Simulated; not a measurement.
# Ag4S4, r2SCAN: a self-consistent calculation at fixed positions

Program: an electronic-structure code (development build), plane waves with its own PAW datasets. The cell is a known structure type with other elements put in, at an estimated volume. It was generated, and needn't be a real material.

## Input

Lengths are in Å, energies in eV and positions fractional. Keys for the starting density, mixing and convergence are left out.

```yaml
crystal:
  lattice:
    - [-3.618869, 3.618869, 3.160584]
    - [3.618869, -3.618869, 3.160584]
    - [3.618869, 3.618869, -3.160584]
  atoms:
    - { symbol: Ag, position: [0.75, 0.25, 0.5] }
    - { symbol: Ag, position: [0.25, 0.75, 0.5] }
    - { symbol: Ag, position: [0.25, 0.25, 0.0] }
    - { symbol: Ag, position: [0.75, 0.75, 0.0] }
    - { symbol: S, position: [0.679, 0.179, 0.858] }
    - { symbol: S, position: [0.179, 0.321, 0.5] }
    - { symbol: S, position: [0.321, 0.821, 0.142] }
    - { symbol: S, position: [0.821, 0.679, 0.5] }
kpoints:
  mp_grid: { grid: [4, 4, 4], shift: [0.5, 0.5, 0.5] }
magnetization:
  spin_polarized: false
scf:
  occupations: { method: cold, width: 0.0413 }
  lower_state_search: "off"
hamiltonian:
  pseudopotentials: { kind: paw }
  xc: r2scan
basis:
  ecutwfc: 500
```

## Result

- Free energy: -34035.6441 eV per cell, -4254.4555 eV per atom (its zero depends on the PAW datasets)
- Energy extrapolated to zero smearing: -34035.6436 eV per cell
- Valence electrons: 100
- k-points at the start of the run: 11
- Spin: not polarised

Electrons near each atom are the smooth valence density's integral over a sphere (radii in Å: Ag 1.40, S 1.32). The spheres may overlap, only waves up to 11 Å⁻¹ are summed, and the values aren't ionic charges.

| Atom | Electrons |
|---|---|
| Ag 1 | 18.20 |
| Ag 2 | 18.20 |
| Ag 3 | 17.76 |
| Ag 4 | 17.76 |
| S 5 | 5.18 |
| S 6 | 5.18 |
| S 7 | 5.18 |
| S 8 | 5.18 |

Long-wave Fourier components of the smooth valence density, as its integral over the cell times exp(-iG·r), in electrons:

| h k l | d, Å | Re | Im |
|---|---|---|---|
| 0 0 1 | 5.118 | -3.29 | 0.00 |
| 1 -1 0 | 5.118 | -3.29 | 0.00 |
| 1 -1 1 | 3.619 | 48.1 | 0.00 |
| 1 -1 -1 | 3.619 | 48.1 | 0.00 |
| 1 1 -1 | 3.161 | -41.0 | 0.00 |
| 0 1 1 | 2.881 | 6.73 | 0.00 |
| 0 1 -2 | 2.881 | -6.73 | 0.00 |
| 1 0 1 | 2.881 | -6.73 | 0.00 |
| 1 0 -2 | 2.881 | 6.73 | 0.00 |
| 1 -2 0 | 2.881 | -6.73 | 0.00 |
| 1 -2 1 | 2.881 | 6.73 | 0.00 |
| 2 -1 0 | 2.881 | 6.73 | 0.00 |
| 2 -1 -1 | 2.881 | -6.73 | 0.00 |
| 0 2 -1 | 2.689 | -1.68 | 0.00 |

This state isn't known to be the ground state.
